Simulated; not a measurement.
# O6V2Cu2, PBE +U: a self-consistent calculation at fixed positions

Program: an electronic-structure code (development build), plane waves with its own PAW datasets. The cell matches entry 1526340 of the Crystallography Open Database, at 1.001 times its volume per atom.

## Input

Lengths are in Å, energies in eV and positions fractional. Keys for the starting density, mixing and convergence are left out.

```yaml
crystal:
  lattice:
    - [7.34221042, 4.85495477, 0.0]
    - [2.591685, -4.85495477, 0.0]
    - [-2.4073979, 1.14723226, 4.13186299]
  atoms:
    - { symbol: O, position: [0.2897, 0.0649, 0.9717] }
    - { symbol: O, position: [0.7897, 0.5649, 0.9717] }
    - { symbol: V, position: [0.07275, 0.13595, 0.852] }
    - { symbol: V, position: [0.57275, 0.63595, 0.852] }
    - { symbol: O, position: [0.3874, 0.6238, 0.5628] }
    - { symbol: O, position: [0.8874, 0.1238, 0.5628] }
    - { symbol: O, position: [0.02065, 0.25275, 0.2073] }
    - { symbol: O, position: [0.52065, 0.75275, 0.2073] }
    - { symbol: Cu, position: [0.3252, 0.8962, 0.3612] }
    - { symbol: Cu, position: [0.8252, 0.3962, 0.3612] }
kpoints:
  mp_grid: { grid: [3, 4, 4], shift: [0.5, 0.0, 0.5] }
magnetization:
  spin_polarized: true
scf:
  occupations: { method: fermi_dirac, width: 0.0497 }
hamiltonian:
  pseudopotentials: { kind: paw }
  xc: pbe
  hubbard:
    projectors: all-electron-ortho-atomic
    sites:
      - { species: Cu, l: d, u_eff: 3.61 }
      - { species: V, l: d, u_eff: 6.45 }
basis:
  ecutwfc: 420
```

## Result

- Free energy: -22458.4085 eV per cell, -2245.8409 eV per atom (its zero depends on the PAW datasets)
- Energy extrapolated to zero smearing: -22458.3974 eV per cell
- Valence electrons: 100
- k-points at the start of the run: 24
- Spin: collinear
- Total spin moment of the cell: about 0.0 μB

Electrons near each atom are the smooth valence density's integral over a sphere (radii in Å: O 0.95, V 1.40, Cu 1.40). The spheres may overlap, only waves up to 11 Å⁻¹ are summed, and the values aren't ionic charges. The spin moments are the program's own, from other spheres that don't overlap.

| Atom | Electrons | Spin moment, μB |
|---|---|---|
| O 1 | 5.42 | -0.50 |
| O 2 | 5.42 | -0.50 |
| V 3 | 12.72 | 1.19 |
| V 4 | 12.72 | 1.19 |
| O 5 | 5.52 | -0.49 |
| O 6 | 5.52 | -0.49 |
| O 7 | 5.55 | -0.43 |
| O 8 | 5.55 | -0.43 |
| Cu 9 | 17.96 | -0.25 |
| Cu 10 | 17.96 | -0.25 |

Long-wave Fourier components of the smooth valence density, as the integral over the cell of the density times exp(-iG·r), in electrons:

| h k l | d, Å | Re | Im |
|---|---|---|---|
| 1 -1 0 | 4.678 | -7.44 | 4.49 |
| 0 0 1 | 4.132 | -5.61 | -13.5 |
| 1 1 -1 | 4.092 | 0.55 | -5.04 |
| 2 0 0 | 4.091 | -4.54 | 23.6 |
| 1 1 0 | 3.749 | 12.8 | -67.5 |
| 2 0 -1 | 3.628 | -12.7 | -42.5 |
| 1 -1 1 | 3.613 | 20.7 | 30.9 |
| 1 -1 -1 | 2.753 | 33.4 | -32.6 |
| 0 2 -1 | 2.723 | -40.0 | -26.3 |
| 3 -1 0 | 2.675 | 35.0 | -3.05 |
| 2 0 1 | 2.495 | 29.5 | -13.5 |
| 3 1 -1 | 2.482 | -26.3 | -8.57 |
| 1 1 -2 | 2.459 | -36.4 | 7.09 |
| 0 2 0 | 2.397 | 2.80 | -1.09 |

This state isn't known to be the ground state.
